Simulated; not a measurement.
# Li2SnCu, PBE: a self-consistent calculation at fixed positions

Program: an electronic-structure code (development build), plane waves with its own PAW datasets. The cell matches entry 1525056 of the Crystallography Open Database, at 0.979 times its volume per atom.

## Input

Lengths are in Å, energies in eV and positions fractional. Keys for the starting density, mixing and convergence are left out.

```yaml
crystal:
  lattice:
    - [0.0, 3.118855, 3.118855]
    - [3.118855, 0.0, 3.118855]
    - [3.118855, 3.118855, 0.0]
  atoms:
    - { symbol: Li, position: [0.5, 0.5, 0.5] }
    - { symbol: Sn, position: [0.0, 0.0, 0.0] }
    - { symbol: Cu, position: [0.75, 0.75, 0.75] }
    - { symbol: Li, position: [0.25, 0.25, 0.25] }
kpoints:
  mp_grid: { grid: [5, 5, 5], shift: [0.0, 0.0, 0.0] }
magnetization:
  spin_polarized: false
scf:
  occupations: { method: fermi_dirac, width: 0.0124 }
  lower_state_search: "off"
hamiltonian:
  pseudopotentials: { kind: paw }
  xc: pbe
basis:
  ecutwfc: 420
```

## Result

- Free energy: -13060.1008 eV per cell, -3265.0252 eV per atom (its zero depends on the PAW datasets)
- Energy extrapolated to zero smearing: -13060.1003 eV per cell
- Valence electrons: 39
- k-points at the start of the run: 10
- Spin: not polarised

Electrons near each atom are the smooth valence density's integral over a sphere (radii in Å: Li 1.40, Sn 1.40, Cu 1.40). The spheres may overlap, only waves up to 11 Å⁻¹ are summed, and the values aren't ionic charges.

| Atom | Electrons |
|---|---|
| Li 1 | 2.74 |
| Sn 2 | 12.33 |
| Cu 3 | 18.51 |
| Li 4 | 2.94 |

Long-wave Fourier components of the smooth valence density, as its integral over the cell times exp(-iG·r), in electrons:

| h k l | d, Å | Re | Im |
|---|---|---|---|
| 0 0 1 | 3.601 | 7.35 | 13.6 |
| 0 1 0 | 3.601 | 7.35 | 13.6 |
| 1 0 0 | 3.601 | 7.35 | 13.6 |
| 1 1 1 | 3.601 | 7.35 | -13.6 |
| 0 1 1 | 3.119 | -6.38 | 0.00 |
| 1 0 1 | 3.119 | -6.38 | 0.00 |
| 1 1 0 | 3.119 | -6.38 | 0.00 |
| 0 1 -1 | 2.205 | 21.2 | 0.00 |
| 1 0 -1 | 2.205 | 21.2 | 0.00 |
| 1 1 2 | 2.205 | 21.2 | 0.00 |
| 1 -1 0 | 2.205 | 21.2 | 0.00 |
| 1 2 1 | 2.205 | 21.2 | 0.00 |
| 2 1 1 | 2.205 | 21.2 | 0.00 |
| 0 1 2 | 1.881 | 3.32 | -9.33 |

This state isn't known to be the ground state.
